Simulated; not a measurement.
# I, PBE: a self-consistent calculation at fixed positions

Program: an electronic-structure code (development build), plane waves with its own PAW datasets. The cell is a known structure type with other elements put in, at an estimated volume. It was generated, and needn't be a real material.

## Input

Lengths are in Å, energies in eV and positions fractional. Keys for the starting density, mixing and convergence are left out.

```yaml
crystal:
  lattice:
    - [0.0, 2.897767, 2.897767]
    - [2.897767, 0.0, 2.897767]
    - [2.897767, 2.897767, 0.0]
  atoms:
    - { symbol: I, position: [0.0, 0.0, 0.0] }
kpoints:
  mp_grid: { grid: [5, 5, 5], shift: [0.0, 0.0, 0.0] }
magnetization:
  spin_polarized: false
scf:
  occupations: { method: fermi_dirac }
  lower_state_search: "off"
hamiltonian:
  pseudopotentials: { kind: paw }
  xc: pbe
basis:
  ecutwfc: 420
```

## Result

- Free energy: -7512.3117 eV per cell, -7512.3117 eV per atom (its zero depends on the PAW datasets)
- Energy extrapolated to zero smearing: -7512.2720 eV per cell
- Valence electrons: 17
- k-points at the start of the run: 10
- Spin: not polarised

Electrons near each atom are the smooth valence density's integral over a sphere (radii in Å: I 1.40). The spheres may overlap, only waves up to 11 Å⁻¹ are summed, and the values aren't ionic charges.

| Atom | Electrons |
|---|---|
| I 1 | 14.85 |

Long-wave Fourier components of the smooth valence density, as its integral over the cell times exp(-iG·r), in electrons:

| h k l | d, Å | Re | Im |
|---|---|---|---|
| 0 0 1 | 3.346 | 10.9 | 0.00 |
| 0 1 0 | 3.346 | 10.9 | 0.00 |
| 1 0 0 | 3.346 | 10.9 | 0.00 |
| 1 1 1 | 3.346 | 10.9 | 0.00 |
| 0 1 1 | 2.898 | 9.73 | 0.00 |
| 1 0 1 | 2.898 | 9.73 | 0.00 |
| 1 1 0 | 2.898 | 9.73 | 0.00 |
| 1 2 1 | 2.049 | 6.70 | 0.00 |
| 2 1 1 | 2.049 | 6.70 | 0.00 |
| 0 1 -1 | 2.049 | 6.70 | 0.00 |
| 1 0 -1 | 2.049 | 6.70 | 0.00 |
| 1 1 2 | 2.049 | 6.70 | 0.00 |
| 1 -1 0 | 2.049 | 6.70 | 0.00 |
| 0 1 2 | 1.747 | 5.38 | 0.00 |

This state isn't known to be the ground state.
